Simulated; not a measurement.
# Cl8Pa2, a composed functional: a self-consistent calculation at fixed positions

Program: an electronic-structure code (development build), plane waves with its own PAW datasets. The cell is a known structure type with other elements put in, then strained and with its atoms displaced. It was generated, and needn't be a real material.

## Input

Lengths are in Å, energies in eV and positions fractional. Keys for the starting density, mixing and convergence are left out.

```yaml
crystal:
  lattice:
    - [-4.241816, 4.271169, 3.843952]
    - [4.367439, -4.22117, 3.927816]
    - [4.294588, 4.273942, -3.788505]
  atoms:
    - { symbol: Cl, position: [0.347464, 0.805225, 0.556144] }
    - { symbol: Cl, position: [0.802208, 0.76058, 0.458418] }
    - { symbol: Cl, position: [0.74389, 0.803108, 0.948536] }
    - { symbol: Cl, position: [0.813124, 0.366209, 0.058609] }
    - { symbol: Cl, position: [0.627197, 0.201204, 0.453125] }
    - { symbol: Cl, position: [0.200005, 0.646071, 0.934092] }
    - { symbol: Cl, position: [0.25006, 0.187577, 0.053117] }
    - { symbol: Cl, position: [0.201133, 0.241646, 0.552693] }
    - { symbol: Pa, position: [0.112056, 0.874196, 0.247962] }
    - { symbol: Pa, position: [0.855654, 0.11087, 0.725315] }
kpoints:
  mp_grid: { grid: [3, 3, 3], shift: [0.5, 0.5, 0.5] }
magnetization:
  spin_polarized: false
scf:
  occupations: { method: cold, width: 0.0321 }
  lower_state_search: "off"
hamiltonian:
  pseudopotentials: { kind: paw }
  xc: { exchange: { rpbe: 0.11, pbe: 0.89 }, correlation: lyp }
basis:
  ecutwfc: 420
```

## Result

- Free energy: -35929.1226 eV per cell, -3592.9123 eV per atom (its zero depends on the PAW datasets)
- Energy extrapolated to zero smearing: -35929.1201 eV per cell
- Valence electrons: 82
- k-points at the start of the run: 14
- Spin: not polarised

Electrons near each atom are the smooth valence density's integral over a sphere (radii in Å: Cl 1.28, Pa 1.40). The spheres may overlap, only waves up to 11 Å⁻¹ are summed, and the values aren't ionic charges.

| Atom | Electrons |
|---|---|
| Cl 1 | 6.24 |
| Cl 2 | 6.29 |
| Cl 3 | 6.25 |
| Cl 4 | 6.22 |
| Cl 5 | 6.26 |
| Cl 6 | 6.20 |
| Cl 7 | 6.21 |
| Cl 8 | 6.25 |
| Pa 9 | 9.59 |
| Pa 10 | 9.61 |

Long-wave Fourier components of the smooth valence density, as its integral over the cell times exp(-iG·r), in electrons:

| h k l | d, Å | Re | Im |
|---|---|---|---|
| 0 0 1 | 6.118 | -1.63 | 0.80 |
| 1 -1 0 | 6.045 | 0.61 | -1.21 |
| 0 1 0 | 5.877 | 14.9 | 0.96 |
| 1 0 0 | 5.784 | 12.9 | 0.42 |
| 0 1 -1 | 5.712 | -13.5 | 0.85 |
| 1 0 -1 | 5.692 | 12.9 | 0.60 |
| 1 -1 -1 | 4.329 | 18.6 | 0.70 |
| 1 -1 1 | 4.272 | -19.1 | -1.50 |
| 1 1 -1 | 3.884 | 0.12 | -1.65 |
| 0 1 1 | 3.520 | -3.16 | 1.31 |
| 1 0 1 | 3.485 | 0.88 | -1.46 |
| 1 -2 0 | 3.476 | 3.89 | -0.02 |
| 1 -2 1 | 3.427 | 0.42 | -1.01 |
| 1 0 -2 | 3.425 | -1.48 | 1.36 |

This state isn't known to be the ground state.
